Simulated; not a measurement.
# La3NdPb2Zn10, PBE: a self-consistent calculation at fixed positions

Program: an electronic-structure code (development build), plane waves with its own PAW datasets. The cell is a crystal's, with a point defect. It was generated, and needn't be a real material.

## Input

Lengths are in Å, energies in eV and positions fractional. Keys for the starting density, mixing and convergence are left out.

```yaml
crystal:
  lattice:
    - [4.546138, 0.021621, 0.000776]
    - [2.233109, -8.483019, -0.064924]
    - [-0.001563, -0.071158, -9.444164]
  atoms:
    - { symbol: La, position: [0.784152, 0.410811, 0.763924] }
    - { symbol: La, position: [0.205341, 0.594792, 0.25241] }
    - { symbol: Nd, position: [0.008362, 0.985432, 0.013807] }
    - { symbol: La, position: [0.984977, 0.988692, 0.492455] }
    - { symbol: Pb, position: [0.478481, 0.112407, 0.744878] }
    - { symbol: Pb, position: [0.533046, 0.891122, 0.258504] }
    - { symbol: Zn, position: [0.197661, 0.615346, 0.885582] }
    - { symbol: Zn, position: [0.831763, 0.379572, 0.400619] }
    - { symbol: Zn, position: [0.825551, 0.373032, 0.109566] }
    - { symbol: Zn, position: [0.16857, 0.620485, 0.589827] }
    - { symbol: Zn, position: [0.348067, 0.30625, 0.99179] }
    - { symbol: Zn, position: [0.701711, 0.669638, 0.479826] }
    - { symbol: Zn, position: [0.658902, 0.678874, 0.024767] }
    - { symbol: Zn, position: [0.323789, 0.302932, 0.509886] }
    - { symbol: Zn, position: [0.587821, 0.767825, 0.751856] }
    - { symbol: Zn, position: [0.39214, 0.214635, 0.265246] }
kpoints:
  mp_grid: { grid: [4, 2, 2], shift: [0.5, 0.0, 0.5] }
magnetization:
  spin_polarized: false
scf:
  occupations: { method: fermi_dirac }
  lower_state_search: "off"
hamiltonian:
  pseudopotentials: { kind: paw }
  xc: pbe
basis:
  ecutwfc: 420
```

## Result

- Free energy: -83088.2006 eV per cell, -5193.0125 eV per atom (its zero depends on the PAW datasets)
- Energy extrapolated to zero smearing: -83087.7313 eV per cell
- Valence electrons: 195
- k-points at the start of the run: 8
- Spin: not polarised

Electrons near each atom are the smooth valence density's integral over a sphere (radii in Å: La 1.40, Nd 1.40, Pb 1.40, Zn 1.40). The spheres may overlap, only waves up to 11 Å⁻¹ are summed, and the values aren't ionic charges.

| Atom | Electrons |
|---|---|
| La 1 | 8.22 |
| La 2 | 8.24 |
| Nd 3 | 11.41 |
| La 4 | 8.16 |
| Pb 5 | 12.14 |
| Pb 6 | 12.25 |
| Zn 7 | 11.23 |
| Zn 8 | 11.29 |
| Zn 9 | 11.24 |
| Zn 10 | 11.29 |
| Zn 11 | 11.25 |
| Zn 12 | 11.40 |
| Zn 13 | 11.25 |
| Zn 14 | 11.34 |
| Zn 15 | 11.12 |
| Zn 16 | 11.21 |

Long-wave Fourier components of the smooth valence density, as its integral over the cell times exp(-iG·r), in electrons:

| h k l | d, Å | Re | Im |
|---|---|---|---|
| 0 0 1 | 9.443 | 0.04 | -3.78 |
| 0 1 0 | 8.493 | -21.8 | 0.27 |
| 0 1 1 | 6.363 | -8.15 | -1.59 |
| 0 1 -1 | 6.268 | 13.9 | 2.44 |
| 0 0 2 | 4.722 | 12.2 | 2.82 |
| 1 0 0 | 4.402 | -18.3 | 0.20 |
| 1 1 0 | 4.381 | -24.5 | 0.08 |
| 0 2 0 | 4.246 | -19.3 | -3.26 |
| 0 1 2 | 4.154 | -15.3 | -2.54 |
| 0 1 -2 | 4.100 | -16.5 | 1.47 |
| 1 0 -1 | 3.996 | -6.33 | 2.50 |
| 1 0 1 | 3.983 | 3.69 | -2.84 |
| 1 1 1 | 3.980 | -1.36 | -0.15 |
| 1 1 -1 | 3.969 | 18.6 | -5.10 |

This state isn't known to be the ground state.
